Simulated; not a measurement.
# Se8Ti2Pt2Be, PBE +U: a self-consistent calculation at fixed positions

Program: an electronic-structure code (development build), plane waves with its own PAW datasets. The cell is a crystal's, with a point defect. It was generated, and needn't be a real material.

## Input

Lengths are in Å, energies in eV and positions fractional. Keys for the starting density, mixing and convergence are left out.

```yaml
crystal:
  lattice:
    - [6.063948, 0.224816, 0.036242]
    - [0.270443, 7.325048, -0.02996]
    - [0.036836, -0.025314, 6.220111]
  atoms:
    - { symbol: Se, position: [0.212534, 0.986948, 0.343613] }
    - { symbol: Se, position: [0.24735, 0.529502, 0.280261] }
    - { symbol: Se, position: [0.756008, 0.011613, 0.673699] }
    - { symbol: Se, position: [0.714152, 0.50866, 0.706663] }
    - { symbol: Ti, position: [0.992821, 0.988603, 0.02111], spin: 1.0 }
    - { symbol: Ti, position: [0.996158, 0.489591, 0.984943], spin: 1.0 }
    - { symbol: Se, position: [0.225901, 0.254183, 0.78353] }
    - { symbol: Se, position: [0.246196, 0.722655, 0.857109] }
    - { symbol: Se, position: [0.750626, 0.243603, 0.157455] }
    - { symbol: Se, position: [0.787163, 0.725013, 0.144378] }
    - { symbol: Pt, position: [0.982932, 0.235045, 0.457905] }
    - { symbol: Pt, position: [0.969216, 0.725795, 0.476059] }
    - { symbol: Be, position: [0.452612, 0.240694, 0.398755] }
kpoints:
  mp_grid: { grid: [3, 3, 3], shift: [0.0, 0.5, 0.5] }
magnetization:
  spin_polarized: true
scf:
  occupations: { method: gaussian, width: 0.1405 }
hamiltonian:
  pseudopotentials: { kind: paw }
  xc: pbe
  hubbard:
    sites: [{ species: Ti, l: d, u_eff: 2.48 }]
    projectors: all-electron-ortho-atomic
basis:
  ecutwfc: 420
```

## Result

- Free energy: -73890.5238 eV per cell, -5683.8864 eV per atom (its zero depends on the PAW datasets)
- Energy extrapolated to zero smearing: -73890.4944 eV per cell
- Valence electrons: 190
- k-points at the start of the run: 14
- Spin: collinear
- Total spin moment of the cell: about 0.9 μB

Electrons near each atom are the smooth valence density's integral over a sphere (radii in Å: Se 1.40, Ti 1.40, Pt 1.40, Be 1.31). The spheres may overlap, only waves up to 11 Å⁻¹ are summed, and the values aren't ionic charges. The spin moments are the program's own, from other spheres that don't overlap.

| Atom | Electrons | Spin moment, μB |
|---|---|---|
| Se 1 | 15.28 | -0.02 |
| Se 2 | 15.13 | 0.01 |
| Se 3 | 14.95 | -0.01 |
| Se 4 | 14.94 | 0.01 |
| Ti 5 | 11.02 | 0.70 |
| Ti 6 | 11.28 | 0.03 |
| Se 7 | 15.10 | -0.01 |
| Se 8 | 15.00 | -0.01 |
| Se 9 | 15.33 | -0.01 |
| Se 10 | 15.39 | -0.01 |
| Pt 11 | 17.14 | 0.01 |
| Pt 12 | 17.01 | 0.05 |
| Be 13 | 1.43 | 0.01 |

Long-wave Fourier components of the smooth valence density, as its integral over the cell times exp(-iG·r), in electrons:

| h k l | d, Å | Re | Im |
|---|---|---|---|
| 0 1 0 | 7.310 | -5.32 | 1.81 |
| 0 0 1 | 6.220 | -3.81 | -5.12 |
| 1 0 0 | 6.051 | 57.0 | 4.78 |
| 1 1 0 | 4.840 | 7.70 | 3.77 |
| 0 1 -1 | 4.758 | -12.7 | 8.52 |
| 0 1 1 | 4.716 | -5.78 | 3.74 |
| 1 -1 0 | 4.501 | 2.19 | -0.60 |
| 1 0 1 | 4.364 | -9.34 | -9.86 |
| 1 0 -1 | 4.311 | -3.95 | 11.8 |
| 1 1 1 | 3.827 | 5.43 | -3.14 |
| 1 1 -1 | 3.812 | -0.49 | 10.6 |
| 1 -1 1 | 3.672 | -10.2 | 7.02 |
| 0 2 0 | 3.655 | -8.40 | -17.7 |
| 1 -1 -1 | 3.621 | -2.95 | -3.34 |

This state isn't known to be the ground state.
